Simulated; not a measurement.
# O10RbB3Sr2, PBE: a self-consistent calculation at fixed positions

Program: an electronic-structure code (development build), plane waves with its own PAW datasets. The cell is a slab in vacuum. It was generated, and needn't be a real material.

## Input

Lengths are in Å, energies in eV and positions fractional. Keys for the starting density, mixing and convergence are left out.

```yaml
crystal:
  lattice:
    - [3.706267, 0.0, 0.0]
    - [0.011434, 3.762171, 0.0]
    - [0.0, 0.0, 29.68941159]
  atoms:
    - { symbol: O, position: [0.990079, 0.481316, 0.41978642] }
    - { symbol: O, position: [0.540689, 0.993315, 0.42104869] }
    - { symbol: O, position: [0.954134, 0.495146, 0.64507148] }
    - { symbol: O, position: [0.461688, 0.964017, 0.64810091] }
    - { symbol: O, position: [0.976843, 0.969263, 0.48561656] }
    - { symbol: O, position: [0.983336, 0.008792, 0.58862568] }
    - { symbol: Rb, position: [0.500031, 0.468261, 0.53565712] }
    - { symbol: O, position: [0.998377, 0.496307, 0.28629736] }
    - { symbol: O, position: [0.486469, 0.013228, 0.29140953] }
    - { symbol: B, position: [0.970299, 0.001418, 0.29162892] }
    - { symbol: B, position: [0.943389, 0.033709, 0.4339854] }
    - { symbol: B, position: [0.96619, 0.96808, 0.64086618] }
    - { symbol: Sr, position: [0.510596, 0.48857, 0.36049602] }
    - { symbol: Sr, position: [0.451356, 0.443764, 0.70496296] }
    - { symbol: O, position: [0.993859, 0.015163, 0.35421023] }
    - { symbol: O, position: [0.987865, 0.001884, 0.71370265] }
kpoints:
  mp_grid: { grid: [5, 5, 1], shift: [0.5, 0.0, 0.0] }
magnetization:
  spin_polarized: false
scf:
  occupations: { method: fermi_dirac }
  lower_state_search: "off"
hamiltonian:
  pseudopotentials: { kind: paw }
  xc: pbe
efield:
  axis: 3
  dipole_correction: true
  amplitude: -0.127
basis:
  ecutwfc: 420
```

## Result

- Free energy: -16486.9773 eV per cell, -1030.4361 eV per atom (its zero depends on the PAW datasets)
- Energy extrapolated to zero smearing: -16486.6678 eV per cell
- Valence electrons: 98
- k-points at the start of the run: 13
- Spin: not polarised

Electrons near each atom are the smooth valence density's integral over a sphere (radii in Å: O 0.95, Rb 1.40, B 1.15, Sr 1.40). The spheres may overlap, only waves up to 11 Å⁻¹ are summed, and the values aren't ionic charges.

| Atom | Electrons |
|---|---|
| O 1 | 5.47 |
| O 2 | 5.55 |
| O 3 | 5.47 |
| O 4 | 5.48 |
| O 5 | 5.51 |
| O 6 | 5.48 |
| Rb 7 | 7.45 |
| O 8 | 5.40 |
| O 9 | 5.43 |
| B 10 | 2.31 |
| B 11 | 3.16 |
| B 12 | 2.83 |
| Sr 13 | 8.11 |
| Sr 14 | 8.13 |
| O 15 | 5.49 |
| O 16 | 5.48 |

Long-wave Fourier components of the smooth valence density, as its integral over the cell times exp(-iG·r), in electrons:

| h k l | d, Å | Re | Im |
|---|---|---|---|
| 0 0 1 | 29.689 | -59.8 | -1.99 |
| 0 0 2 | 14.845 | -8.79 | 4.16 |
| 0 0 3 | 9.896 | 33.7 | -5.95 |
| 0 0 4 | 7.422 | -8.59 | 6.19 |
| 0 0 5 | 5.938 | -13.3 | -3.91 |
| 0 0 6 | 4.948 | 3.74 | -0.54 |
| 0 0 7 | 4.241 | 10.5 | 5.04 |
| 0 1 0 | 3.762 | 7.58 | -3.33 |
| 0 1 1 | 3.732 | -5.66 | 2.01 |
| 0 1 -1 | 3.732 | -5.49 | 0.86 |
| 0 0 8 | 3.711 | -3.48 | -7.04 |
| 1 0 0 | 3.706 | 7.52 | 2.99 |
| 1 0 1 | 3.678 | -3.36 | -3.10 |
| 1 0 -1 | 3.678 | -7.33 | -3.48 |

This state isn't known to be the ground state.
